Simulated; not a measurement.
# AsSn3, r2SCAN: a self-consistent calculation at fixed positions

Program: an electronic-structure code (development build), plane waves with its own PAW datasets. The cell is a known structure type with other elements put in, then strained and with its atoms displaced. It was generated, and needn't be a real material.

## Input

Lengths are in Å, energies in eV and positions fractional. Keys for the starting density, mixing and convergence are left out.

```yaml
crystal:
  lattice:
    - [4.494638, 3.5e-05, 0.007589]
    - [3.5e-05, 4.451358, 0.037277]
    - [0.007589, 0.037277, 4.471524]
  atoms:
    - { symbol: As, position: [0.984013, 0.078562, 0.0185] }
    - { symbol: Sn, position: [0.995018, 0.450272, 0.523443] }
    - { symbol: Sn, position: [0.442521, 0.060273, 0.552845] }
    - { symbol: Sn, position: [0.452701, 0.502186, 0.907543] }
kpoints:
  mp_grid: { grid: [4, 4, 4], shift: [0.0, 0.0, 0.0] }
magnetization:
  spin_polarized: false
scf:
  occupations: { method: tetrahedron }
  lower_state_search: "off"
hamiltonian:
  pseudopotentials: { kind: paw }
  xc: r2scan
basis:
  ecutwfc: 500
```

## Result

- Free energy: -22977.0594 eV per cell, -5744.2649 eV per atom (its zero depends on the PAW datasets)
- Valence electrons: 57
- k-points at the start of the run: 36
- Spin: not polarised

Electrons near each atom are the smooth valence density's integral over a sphere (radii in Å: As 1.40, Sn 1.40). The spheres may overlap, only waves up to 11 Å⁻¹ are summed, and the values aren't ionic charges.

| Atom | Electrons |
|---|---|
| As 1 | 14.03 |
| Sn 2 | 12.43 |
| Sn 3 | 12.45 |
| Sn 4 | 12.44 |

Long-wave Fourier components of the smooth valence density, as its integral over the cell times exp(-iG·r), in electrons:

| h k l | d, Å | Re | Im |
|---|---|---|---|
| 1 0 0 | 4.495 | 2.71 | -5.28 |
| 0 0 1 | 4.471 | 0.54 | 9.39 |
| 0 1 0 | 4.451 | -0.03 | -12.8 |
| 0 1 1 | 3.181 | 3.38 | -3.64 |
| 1 0 1 | 3.175 | 5.08 | -5.50 |
| 1 0 -1 | 3.164 | 0.17 | 8.56 |
| 1 -1 0 | 3.163 | 2.30 | 5.06 |
| 1 1 0 | 3.163 | 1.25 | -4.34 |
| 0 1 -1 | 3.128 | 1.77 | 5.06 |
| 1 1 1 | 2.599 | 26.2 | -0.11 |
| 1 -1 -1 | 2.594 | 24.1 | 9.30 |
| 1 -1 1 | 2.571 | 25.2 | 9.50 |
| 1 1 -1 | 2.565 | 28.2 | 0.93 |
| 2 0 0 | 2.247 | 23.4 | 9.36 |

This state isn't known to be the ground state.
